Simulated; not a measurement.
# Ba8O6Lu, a composed functional: a self-consistent calculation at fixed positions

Program: an electronic-structure code (development build), plane waves with its own PAW datasets. The system is an isolated atom, molecule or cluster in a periodic box.

## Input

Lengths are in Å, energies in eV and positions fractional. Keys for the starting density, mixing and convergence are left out.

```yaml
crystal:
  lattice:
    - [16.616274, 0.0, 0.0]
    - [0.0, 16.279227, 0.0]
    - [0.0, 0.0, 16.359036]
  atoms:
    - { symbol: Ba, position: [0.287449985, 0.454554521, 0.502545304] }
    - { symbol: O, position: [0.420534793, 0.471705436, 0.398226498] }
    - { symbol: Ba, position: [0.566618321, 0.483300241, 0.291970009] }
    - { symbol: O, position: [0.445516869, 0.401638107, 0.577620357] }
    - { symbol: Ba, position: [0.610349393, 0.351301833, 0.625019164] }
    - { symbol: O, position: [0.595250872, 0.418916489, 0.452698087] }
    - { symbol: Ba, position: [0.464900866, 0.293401386, 0.429946652] }
    - { symbol: O, position: [0.399701853, 0.59105509, 0.539294191] }
    - { symbol: Ba, position: [0.533613871, 0.706598614, 0.556979863] }
    - { symbol: O, position: [0.555130047, 0.598879593, 0.419553271] }
    - { symbol: Ba, position: [0.394894998, 0.643976268, 0.370422864] }
    - { symbol: O, position: [0.575587416, 0.53116485, 0.597486635] }
    - { symbol: Ba, position: [0.432729771, 0.519899197, 0.708029991] }
    - { symbol: Lu, position: [0.503464976, 0.497472743, 0.493905233] }
    - { symbol: Ba, position: [0.712550015, 0.544653519, 0.486149475] }
kpoints:
  mp_grid: { grid: [1, 1, 1], shift: [0.0, 0.0, 0.0] }
magnetization:
  spin_polarized: true
scf:
  occupations: { method: fermi_dirac }
hamiltonian:
  pseudopotentials: { kind: paw }
  xc: { exchange: { slater: 0.47, b88: 0.53 }, correlation: pbe }
basis:
  ecutwfc: 420
```

## Result

- Free energy: -64771.4122 eV per cell, -4318.0941 eV per atom (its zero depends on the PAW datasets)
- Energy extrapolated to zero smearing: -64771.2269 eV per cell
- Valence electrons: 141
- k-points at the start of the run: 1
- Spin: collinear
- Total spin moment of the cell: about -4.8 μB

Electrons near each atom are the smooth valence density's integral over a sphere (radii in Å: Ba 1.40, O 0.95, Lu 1.40). The spheres may overlap, only waves up to 11 Å⁻¹ are summed, and the values aren't ionic charges. The spin moments are the program's own, from other spheres that don't overlap.

| Atom | Electrons | Spin moment, μB |
|---|---|---|
| Ba 1 | 7.29 | -0.03 |
| O 2 | 5.54 | -0.04 |
| Ba 3 | 7.30 | -0.04 |
| O 4 | 5.48 | -0.04 |
| Ba 5 | 7.28 | -0.05 |
| O 6 | 5.55 | -0.03 |
| Ba 7 | 7.28 | -0.06 |
| O 8 | 5.46 | -0.05 |
| Ba 9 | 7.29 | -0.04 |
| O 10 | 5.52 | -0.04 |
| Ba 11 | 7.30 | -0.04 |
| O 12 | 5.52 | -0.04 |
| Ba 13 | 7.28 | -0.03 |
| Lu 14 | 23.38 | -0.01 |
| Ba 15 | 7.29 | -0.04 |

Long-wave Fourier components of the smooth valence density, as its integral over the cell times exp(-iG·r), in electrons:

| h k l | d, Å | Re | Im |
|---|---|---|---|
| 1 0 0 | 16.616 | -112 | 0.40 |
| 0 0 1 | 16.359 | -111 | -3.04 |
| 0 1 0 | 16.279 | -110 | 0.01 |
| 1 0 1 | 11.658 | 86.0 | 1.97 |
| 1 0 -1 | 11.658 | 88.1 | -2.95 |
| 1 1 0 | 11.629 | 87.6 | -0.49 |
| 1 -1 0 | 11.629 | 84.9 | -0.23 |
| 0 1 1 | 11.539 | 88.7 | 2.45 |
| 0 1 -1 | 11.539 | 84.4 | -2.58 |
| 1 1 1 | 9.478 | -68.0 | -0.83 |
| 1 1 -1 | 9.478 | -62.7 | 2.01 |
| 1 -1 1 | 9.478 | -69.6 | -2.19 |
| 1 -1 -1 | 9.478 | -65.7 | 2.73 |
| 2 0 0 | 8.308 | 58.4 | -0.67 |

This state isn't known to be the ground state.
